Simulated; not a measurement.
# Tl2Ni2I6, PBE: a self-consistent calculation at fixed positions

Program: an electronic-structure code (development build), plane waves with its own PAW datasets. The cell is a known structure type with other elements put in, then strained and with its atoms displaced. It was generated, and needn't be a real material.

## Input

Lengths are in Å, energies in eV and positions fractional. Keys for the starting density, mixing and convergence are left out.

```yaml
crystal:
  lattice:
    - [7.379672, -0.166569, -0.187902]
    - [-3.834089, 6.764495, 0.129878]
    - [-0.157414, 0.034754, 6.256927]
  atoms:
    - { symbol: Tl, position: [0.34043, 0.677024, 0.736945] }
    - { symbol: Tl, position: [0.652428, 0.3191, 0.262721] }
    - { symbol: Ni, position: [0.018194, 0.012733, 0.001864] }
    - { symbol: Ni, position: [0.990579, 0.994078, 0.503148] }
    - { symbol: I, position: [0.155927, 0.30947, 0.231012] }
    - { symbol: I, position: [0.854278, 0.172374, 0.755167] }
    - { symbol: I, position: [0.691889, 0.848094, 0.258033] }
    - { symbol: I, position: [0.845499, 0.695124, 0.763228] }
    - { symbol: I, position: [0.154736, 0.825855, 0.249711] }
    - { symbol: I, position: [0.314763, 0.151168, 0.743742] }
kpoints:
  mp_grid: { grid: [3, 3, 3], shift: [0.5, 0.5, 0.0] }
magnetization:
  spin_polarized: false
scf:
  occupations: { method: fermi_dirac }
  lower_state_search: "off"
hamiltonian:
  pseudopotentials: { kind: paw }
  xc: pbe
basis:
  ecutwfc: 420
```

## Result

- Free energy: -79646.6014 eV per cell, -7964.6601 eV per atom (its zero depends on the PAW datasets)
- Energy extrapolated to zero smearing: -79646.4553 eV per cell
- Valence electrons: 164
- k-points at the start of the run: 14
- Spin: not polarised

Electrons near each atom are the smooth valence density's integral over a sphere (radii in Å: Tl 1.40, Ni 1.38, I 1.40). The spheres may overlap, only waves up to 11 Å⁻¹ are summed, and the values aren't ionic charges.

| Atom | Electrons |
|---|---|
| Tl 1 | 11.10 |
| Tl 2 | 11.10 |
| Ni 3 | 17.80 |
| Ni 4 | 17.78 |
| I 5 | 15.16 |
| I 6 | 15.14 |
| I 7 | 15.18 |
| I 8 | 15.16 |
| I 9 | 15.13 |
| I 10 | 15.18 |

Long-wave Fourier components of the smooth valence density, as its integral over the cell times exp(-iG·r), in electrons:

| h k l | d, Å | Re | Im |
|---|---|---|---|
| 0 1 0 | 6.676 | 44.9 | -0.55 |
| 1 -1 0 | 6.573 | 42.4 | -0.07 |
| 1 0 0 | 6.334 | 44.1 | -1.53 |
| 0 0 1 | 6.251 | 0.40 | 0.18 |
| 1 -1 -1 | 4.646 | -2.32 | -0.72 |
| 0 1 1 | 4.584 | 2.43 | -2.34 |
| 0 1 -1 | 4.542 | -4.07 | -3.20 |
| 1 0 -1 | 4.538 | 6.07 | -3.61 |
| 1 -1 1 | 4.422 | 5.23 | 0.26 |
| 1 0 1 | 4.365 | -0.12 | -2.21 |
| 1 -2 0 | 3.885 | 23.4 | 0.20 |
| 1 1 0 | 3.738 | 23.0 | -0.53 |
| 2 -1 0 | 3.684 | 22.8 | 2.15 |
| 1 -2 -1 | 3.352 | -9.74 | 0.74 |

This state isn't known to be the ground state.
